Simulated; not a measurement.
# Ga4Hf4, r2SCAN: a self-consistent calculation at fixed positions

Program: an electronic-structure code (development build), plane waves with its own PAW datasets. The cell is a known structure type with other elements put in, at an estimated volume. It was generated, and needn't be a real material.

## Input

Lengths are in Å, energies in eV and positions fractional. Keys for the starting density, mixing and convergence are left out.

```yaml
crystal:
  lattice:
    - [7.053994, 0.0, 0.0]
    - [0.0, 3.862341, 0.0]
    - [0.0, 0.0, 5.348093]
  atoms:
    - { symbol: Ga, position: [0.04, 0.25, 0.63] }
    - { symbol: Ga, position: [0.46, 0.75, 0.13] }
    - { symbol: Ga, position: [0.54, 0.25, 0.87] }
    - { symbol: Ga, position: [0.96, 0.75, 0.37] }
    - { symbol: Hf, position: [0.178, 0.25, 0.124] }
    - { symbol: Hf, position: [0.322, 0.75, 0.624] }
    - { symbol: Hf, position: [0.678, 0.25, 0.376] }
    - { symbol: Hf, position: [0.822, 0.75, 0.876] }
kpoints:
  mp_grid: { grid: [3, 5, 4], shift: [0.0, 0.5, 0.0] }
magnetization:
  spin_polarized: false
scf:
  occupations: { method: methfessel_paxton, width: 0.104 }
  lower_state_search: "off"
hamiltonian:
  pseudopotentials: { kind: paw }
  xc: r2scan
basis:
  ecutwfc: 500
```

## Result

- Free energy: -78097.9565 eV per cell, -9762.2446 eV per atom (its zero depends on the PAW datasets)
- Energy extrapolated to zero smearing: -78097.9565 eV per cell
- Valence electrons: 156
- k-points at the start of the run: 18
- Spin: not polarised

Electrons near each atom are the smooth valence density's integral over a sphere (radii in Å: Ga 1.40, Hf 1.40). The spheres may overlap, only waves up to 11 Å⁻¹ are summed, and the values aren't ionic charges.

| Atom | Electrons |
|---|---|
| Ga 1 | 12.63 |
| Ga 2 | 12.63 |
| Ga 3 | 12.63 |
| Ga 4 | 12.63 |
| Hf 5 | 23.91 |
| Hf 6 | 23.91 |
| Hf 7 | 23.91 |
| Hf 8 | 23.91 |

Long-wave Fourier components of the smooth valence density, as its integral over the cell times exp(-iG·r), in electrons:

| h k l | d, Å | Re | Im |
|---|---|---|---|
| 1 0 1 | 4.262 | -2.34 | 0.00 |
| 1 0 -1 | 4.262 | -2.34 | 0.00 |
| 2 0 0 | 3.527 | -12.6 | 0.00 |
| 0 1 1 | 3.131 | -22.8 | 0.00 |
| 0 1 -1 | 3.131 | 22.8 | 0.00 |
| 2 0 1 | 2.944 | -25.1 | 0.00 |
| 2 0 -1 | 2.944 | 25.1 | 0.00 |
| 1 1 1 | 2.862 | -36.8 | 0.00 |
| 1 1 -1 | 2.862 | -36.8 | 0.00 |
| 1 -1 1 | 2.862 | 36.8 | 0.00 |
| 1 -1 -1 | 2.862 | 36.8 | 0.00 |
| 0 0 2 | 2.674 | -1.37 | 0.00 |
| 2 1 0 | 2.604 | -65.3 | 0.00 |
| 2 -1 0 | 2.604 | 65.3 | 0.00 |

This state isn't known to be the ground state.
